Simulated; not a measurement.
# Ce4Sb4Au4Pt, r2SCAN: a self-consistent calculation at fixed positions

Program: an electronic-structure code (development build), plane waves with its own PAW datasets. The cell is a crystal's, with a point defect. It was generated, and needn't be a real material.

## Input

Lengths are in Å, energies in eV and positions fractional. Keys for the starting density, mixing and convergence are left out.

```yaml
crystal:
  lattice:
    - [4.589666, -0.032132, 0.033806]
    - [-2.322655, 4.19376, 0.024714]
    - [0.121878, 0.173252, 16.97185]
  atoms:
    - { symbol: Ce, position: [0.972602, 0.009976, 0.998204] }
    - { symbol: Ce, position: [0.984588, 0.008433, 0.497228] }
    - { symbol: Sb, position: [0.337503, 0.665796, 0.112262] }
    - { symbol: Sb, position: [0.65157, 0.32585, 0.614036] }
    - { symbol: Sb, position: [0.336448, 0.668367, 0.388467] }
    - { symbol: Sb, position: [0.673552, 0.337687, 0.886091] }
    - { symbol: Au, position: [0.664909, 0.354177, 0.163107] }
    - { symbol: Au, position: [0.34728, 0.665488, 0.658478] }
    - { symbol: Au, position: [0.634653, 0.326605, 0.34205] }
    - { symbol: Au, position: [0.334985, 0.65654, 0.842667] }
    - { symbol: Ce, position: [0.983285, 0.984186, 0.245215] }
    - { symbol: Ce, position: [0.010467, 0.987904, 0.750372] }
    - { symbol: Pt, position: [0.32166, 0.652436, 0.238535] }
kpoints:
  mp_grid: { grid: [5, 4, 1], shift: [0.5, 0.5, 0.0] }
magnetization:
  spin_polarized: false
scf:
  occupations: { method: fermi_dirac }
  lower_state_search: standard
hamiltonian:
  pseudopotentials: { kind: paw }
  xc: r2scan
basis:
  ecutwfc: 500
```

## Result

- Free energy: -117553.5883 eV per cell, -9042.5837 eV per atom (its zero depends on the PAW datasets)
- Energy extrapolated to zero smearing: -117553.1183 eV per cell
- Valence electrons: 202
- k-points at the start of the run: 10
- Spin: not polarised

Electrons near each atom are the smooth valence density's integral over a sphere (radii in Å: Ce 1.40, Sb 1.40, Au 1.40, Pt 1.40). The spheres may overlap, only waves up to 11 Å⁻¹ are summed, and the values aren't ionic charges.

| Atom | Electrons |
|---|---|
| Ce 1 | 9.24 |
| Ce 2 | 9.23 |
| Sb 3 | 13.76 |
| Sb 4 | 13.20 |
| Sb 5 | 13.32 |
| Sb 6 | 13.22 |
| Au 7 | 18.00 |
| Au 8 | 17.93 |
| Au 9 | 17.94 |
| Au 10 | 17.94 |
| Ce 11 | 9.55 |
| Ce 12 | 9.25 |
| Pt 13 | 17.83 |

Long-wave Fourier components of the smooth valence density, as its integral over the cell times exp(-iG·r), in electrons:

| h k l | d, Å | Re | Im |
|---|---|---|---|
| 0 0 1 | 16.968 | 1.22 | -17.8 |
| 0 0 2 | 8.484 | -38.1 | -1.83 |
| 0 0 3 | 5.656 | -4.43 | 16.1 |
| 0 0 4 | 4.242 | -39.5 | 7.29 |
| 0 1 0 | 4.177 | -33.5 | 11.8 |
| 0 1 1 | 4.075 | -7.35 | 9.81 |
| 1 -1 0 | 4.046 | -24.0 | 12.8 |
| 0 1 -1 | 4.037 | 2.75 | -6.04 |
| 1 0 0 | 3.999 | -34.5 | -11.1 |
| 1 -1 1 | 3.938 | -7.69 | 6.89 |
| 1 -1 -1 | 3.933 | 6.10 | -2.61 |
| 1 0 1 | 3.912 | 7.14 | 7.17 |
| 1 0 -1 | 3.873 | -2.17 | -6.26 |
| 0 1 2 | 3.778 | 19.5 | -9.88 |

This state isn't known to be the ground state.
